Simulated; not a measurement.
# SbSc3C4, PBE: a self-consistent calculation at fixed positions

Program: an electronic-structure code (development build), plane waves with its own PAW datasets. The cell is a known structure type with other elements put in, at an estimated volume. It was generated, and needn't be a real material.

## Input

Lengths are in Å, energies in eV and positions fractional. Keys for the starting density, mixing and convergence are left out.

```yaml
crystal:
  lattice:
    - [0.0, 4.632759, 0.0]
    - [3.561847, 0.0, 0.0]
    - [1.780923, 2.316379, -6.394334]
  atoms:
    - { symbol: Sb, position: [0.0, 0.5, 0.0] }
    - { symbol: Sc, position: [0.5, 0.0, 0.0] }
    - { symbol: Sc, position: [0.81111, 0.81111, 0.37778] }
    - { symbol: Sc, position: [0.18889, 0.18889, 0.62222] }
    - { symbol: C, position: [0.4598, 0.6252, 0.7496] }
    - { symbol: C, position: [0.7906, 0.6252, 0.7496] }
    - { symbol: C, position: [0.5402, 0.3748, 0.2504] }
    - { symbol: C, position: [0.2094, 0.3748, 0.2504] }
kpoints:
  mp_grid: { grid: [4, 5, 3], shift: [0.5, 0.0, 0.5] }
magnetization:
  spin_polarized: false
scf:
  occupations: { method: fermi_dirac }
  lower_state_search: "off"
hamiltonian:
  pseudopotentials: { kind: paw }
  xc: pbe
basis:
  ecutwfc: 420
```

## Result

- Free energy: -13895.0093 eV per cell, -1736.8762 eV per atom (its zero depends on the PAW datasets)
- Energy extrapolated to zero smearing: -13894.9418 eV per cell
- Valence electrons: 64
- k-points at the start of the run: 30
- Spin: not polarised

Electrons near each atom are the smooth valence density's integral over a sphere (radii in Å: Sb 1.40, Sc 1.40, C 1.06). The spheres may overlap, only waves up to 11 Å⁻¹ are summed, and the values aren't ionic charges.

| Atom | Electrons |
|---|---|
| Sb 1 | 13.54 |
| Sc 2 | 9.81 |
| Sc 3 | 9.64 |
| Sc 4 | 9.64 |
| C 5 | 3.93 |
| C 6 | 3.93 |
| C 7 | 3.93 |
| C 8 | 3.93 |

Long-wave Fourier components of the smooth valence density, as its integral over the cell times exp(-iG·r), in electrons:

| h k l | d, Å | Re | Im |
|---|---|---|---|
| 0 0 1 | 6.394 | 8.80 | 0.00 |
| 1 0 0 | 4.356 | 4.81 | 0.00 |
| 1 0 1 | 4.356 | 4.81 | 0.00 |
| 0 1 0 | 3.431 | -4.92 | 0.00 |
| 0 1 1 | 3.431 | -4.92 | 0.00 |
| 0 0 2 | 3.197 | 6.29 | 0.00 |
| 1 0 2 | 3.137 | -5.91 | 0.00 |
| 1 0 -1 | 3.137 | -5.91 | 0.00 |
| 1 1 1 | 2.824 | 2.00 | 0.00 |
| 1 -1 0 | 2.824 | 2.00 | 0.00 |
| 0 1 2 | 2.733 | -6.84 | 0.00 |
| 0 1 -1 | 2.733 | -6.84 | 0.00 |
| 1 1 2 | 2.583 | -21.2 | 0.00 |
| 1 -1 1 | 2.583 | -21.2 | 0.00 |

This state isn't known to be the ground state.
